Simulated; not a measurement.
# Br8Pa2, PBEsol: a self-consistent calculation at fixed positions

Program: an electronic-structure code (development build), plane waves with its own PAW datasets. The cell is a known structure type with other elements put in, at an estimated volume. It was generated, and needn't be a real material.

## Input

Lengths are in Å, energies in eV and positions fractional. Keys for the starting density, mixing and convergence are left out.

```yaml
crystal:
  lattice:
    - [-4.396679, 4.396679, 3.926413]
    - [4.396679, -4.396679, 3.926413]
    - [4.396679, 4.396679, -3.926413]
  atoms:
    - { symbol: Br, position: [0.352, 0.795, 0.557] }
    - { symbol: Br, position: [0.795, 0.738, 0.443] }
    - { symbol: Br, position: [0.738, 0.795, 0.943] }
    - { symbol: Br, position: [0.795, 0.352, 0.057] }
    - { symbol: Br, position: [0.648, 0.205, 0.443] }
    - { symbol: Br, position: [0.205, 0.648, 0.943] }
    - { symbol: Br, position: [0.262, 0.205, 0.057] }
    - { symbol: Br, position: [0.205, 0.262, 0.557] }
    - { symbol: Pa, position: [0.125, 0.875, 0.25] }
    - { symbol: Pa, position: [0.875, 0.125, 0.75] }
kpoints:
  mp_grid: { grid: [3, 3, 3], shift: [0.5, 0.5, 0.5] }
magnetization:
  spin_polarized: false
scf:
  occupations: { method: fermi_dirac }
  lower_state_search: "off"
hamiltonian:
  pseudopotentials: { kind: paw }
  xc: pbesol
basis:
  ecutwfc: 420
```

## Result

- Free energy: -48839.4949 eV per cell, -4883.9495 eV per atom (its zero depends on the PAW datasets)
- Energy extrapolated to zero smearing: -48839.1973 eV per cell
- Valence electrons: 82
- k-points at the start of the run: 6
- Spin: not polarised

Electrons near each atom are the smooth valence density's integral over a sphere (radii in Å: Br 1.40, Pa 1.40). The spheres may overlap, only waves up to 11 Å⁻¹ are summed, and the values aren't ionic charges.

| Atom | Electrons |
|---|---|
| Br 1 | 6.11 |
| Br 2 | 6.11 |
| Br 3 | 6.11 |
| Br 4 | 6.11 |
| Br 5 | 6.11 |
| Br 6 | 6.11 |
| Br 7 | 6.11 |
| Br 8 | 6.11 |
| Pa 9 | 9.66 |
| Pa 10 | 9.66 |

Long-wave Fourier components of the smooth valence density, as its integral over the cell times exp(-iG·r), in electrons:

| h k l | d, Å | Re | Im |
|---|---|---|---|
| 0 1 0 | 5.857 | 12.1 | 0.00 |
| 0 1 -1 | 5.857 | -12.1 | 0.00 |
| 1 0 0 | 5.857 | 12.1 | 0.00 |
| 1 0 -1 | 5.857 | 12.1 | 0.00 |
| 1 -1 1 | 4.397 | -19.6 | 0.00 |
| 1 -1 -1 | 4.397 | 19.6 | 0.00 |
| 0 1 1 | 3.516 | 0.43 | 0.00 |
| 0 1 -2 | 3.516 | -0.43 | 0.00 |
| 1 0 1 | 3.516 | -0.43 | 0.00 |
| 1 0 -2 | 3.516 | -0.43 | 0.00 |
| 1 -2 0 | 3.516 | -0.43 | 0.00 |
| 1 -2 1 | 3.516 | -0.43 | 0.00 |
| 2 -1 0 | 3.516 | -0.43 | 0.00 |
| 2 -1 -1 | 3.516 | 0.43 | 0.00 |

This state isn't known to be the ground state.
